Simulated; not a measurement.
# NdTl2O4I, a composed functional: a self-consistent calculation at fixed positions

Program: an electronic-structure code (development build), plane waves with its own PAW datasets. The cell is a known structure type with other elements put in, at an estimated volume. It was generated, and needn't be a real material.

## Input

Lengths are in Å, energies in eV and positions fractional. Keys for the starting density, mixing and convergence are left out.

```yaml
crystal:
  lattice:
    - [4.078972, 0.0, 0.0]
    - [0.0, 4.078972, 0.0]
    - [0.0, 0.0, 9.381458]
  atoms:
    - { symbol: Nd, position: [0.0, 0.0, 0.0] }
    - { symbol: Tl, position: [0.5, 0.5, 0.7155] }
    - { symbol: Tl, position: [0.5, 0.5, 0.2845] }
    - { symbol: O, position: [0.5, 0.0, 0.836] }
    - { symbol: O, position: [0.0, 0.5, 0.836] }
    - { symbol: O, position: [0.5, 0.0, 0.164] }
    - { symbol: O, position: [0.0, 0.5, 0.164] }
    - { symbol: I, position: [0.0, 0.0, 0.5] }
kpoints:
  mp_grid: { grid: [5, 5, 2], shift: [0.5, 0.5, 0.0] }
magnetization:
  spin_polarized: false
scf:
  occupations: { method: fermi_dirac, width: 0.118 }
  lower_state_search: "off"
hamiltonian:
  pseudopotentials: { kind: paw }
  xc: { exchange: { slater: 0.57, b88: 0.43 }, correlation: lyp }
basis:
  ecutwfc: 420
```

## Result

- Free energy: -39258.7828 eV per cell, -4907.3478 eV per atom (its zero depends on the PAW datasets)
- Energy extrapolated to zero smearing: -39258.4570 eV per cell
- Valence electrons: 81
- k-points at the start of the run: 12
- Spin: not polarised

Electrons near each atom are the smooth valence density's integral over a sphere (radii in Å: Nd 1.40, Tl 1.40, O 0.95, I 1.40). The spheres may overlap, only waves up to 11 Å⁻¹ are summed, and the values aren't ionic charges.

| Atom | Electrons |
|---|---|
| Nd 1 | 11.30 |
| Tl 2 | 11.16 |
| Tl 3 | 11.16 |
| O 4 | 5.50 |
| O 5 | 5.50 |
| O 6 | 5.50 |
| O 7 | 5.50 |
| I 8 | 15.01 |

Long-wave Fourier components of the smooth valence density, as its integral over the cell times exp(-iG·r), in electrons:

| h k l | d, Å | Re | Im |
|---|---|---|---|
| 0 0 1 | 9.382 | 3.60 | 0.00 |
| 0 0 2 | 4.691 | -4.63 | 0.00 |
| 0 1 0 | 4.079 | 3.63 | 0.00 |
| 1 0 0 | 4.079 | 3.63 | 0.00 |
| 0 1 1 | 3.741 | -0.05 | 0.00 |
| 0 1 -1 | 3.741 | -0.05 | 0.00 |
| 1 0 1 | 3.741 | -0.05 | 0.00 |
| 1 0 -1 | 3.741 | -0.05 | 0.00 |
| 0 0 3 | 3.127 | -13.3 | 0.00 |
| 0 1 2 | 3.078 | 29.8 | 0.00 |
| 0 1 -2 | 3.078 | 29.8 | 0.00 |
| 1 0 2 | 3.078 | 29.8 | 0.00 |
| 1 0 -2 | 3.078 | 29.8 | 0.00 |
| 1 1 0 | 2.884 | 11.6 | 0.00 |

This state isn't known to be the ground state.
